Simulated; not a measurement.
# Rh3Pa, PBE: a self-consistent calculation at fixed positions

Program: an electronic-structure code (development build), plane waves with its own PAW datasets. The cell matches entry 1523566 of the Crystallography Open Database, at 1.027 times its volume per atom.

## Input

Lengths are in Å, energies in eV and positions fractional. Keys for the starting density, mixing and convergence are left out.

```yaml
crystal:
  lattice:
    - [4.07319, 0.0, 0.0]
    - [0.0, 4.07319, 0.0]
    - [0.0, 0.0, 4.07319]
  atoms:
    - { symbol: Rh, position: [0.0, 0.5, 0.5] }
    - { symbol: Rh, position: [0.5, 0.0, 0.5] }
    - { symbol: Rh, position: [0.5, 0.5, 0.0] }
    - { symbol: Pa, position: [0.0, 0.0, 0.0] }
kpoints:
  mp_grid: { grid: [5, 5, 5], shift: [0.5, 0.5, 0.5] }
magnetization:
  spin_polarized: false
scf:
  occupations: { method: cold, width: 0.0103 }
  lower_state_search: "off"
hamiltonian:
  pseudopotentials: { kind: paw }
  xc: pbe
basis:
  ecutwfc: 420
```

## Result

- Free energy: -32859.9882 eV per cell, -8214.9971 eV per atom (its zero depends on the PAW datasets)
- Energy extrapolated to zero smearing: -32859.9882 eV per cell
- Valence electrons: 64
- k-points at the start of the run: 10
- Spin: not polarised

Electrons near each atom are the smooth valence density's integral over a sphere (radii in Å: Rh 1.40, Pa 1.40). The spheres may overlap, only waves up to 11 Å⁻¹ are summed, and the values aren't ionic charges.

| Atom | Electrons |
|---|---|
| Rh 1 | 16.35 |
| Rh 2 | 16.35 |
| Rh 3 | 16.35 |
| Pa 4 | 9.90 |

Long-wave Fourier components of the smooth valence density, as its integral over the cell times exp(-iG·r), in electrons:

| h k l | d, Å | Re | Im |
|---|---|---|---|
| 0 0 1 | 4.073 | -5.85 | 0.00 |
| 0 1 0 | 4.073 | -5.85 | 0.00 |
| 1 0 0 | 4.073 | -5.85 | 0.00 |
| 0 1 1 | 2.880 | -6.02 | 0.00 |
| 0 1 -1 | 2.880 | -6.02 | 0.00 |
| 1 0 1 | 2.880 | -6.02 | 0.00 |
| 1 0 -1 | 2.880 | -6.02 | 0.00 |
| 1 1 0 | 2.880 | -6.02 | 0.00 |
| 1 -1 0 | 2.880 | -6.02 | 0.00 |
| 1 1 1 | 2.352 | 27.6 | 0.00 |
| 1 1 -1 | 2.352 | 27.6 | 0.00 |
| 1 -1 1 | 2.352 | 27.6 | 0.00 |
| 1 -1 -1 | 2.352 | 27.6 | 0.00 |
| 0 0 2 | 2.037 | 22.2 | 0.00 |

This state isn't known to be the ground state.
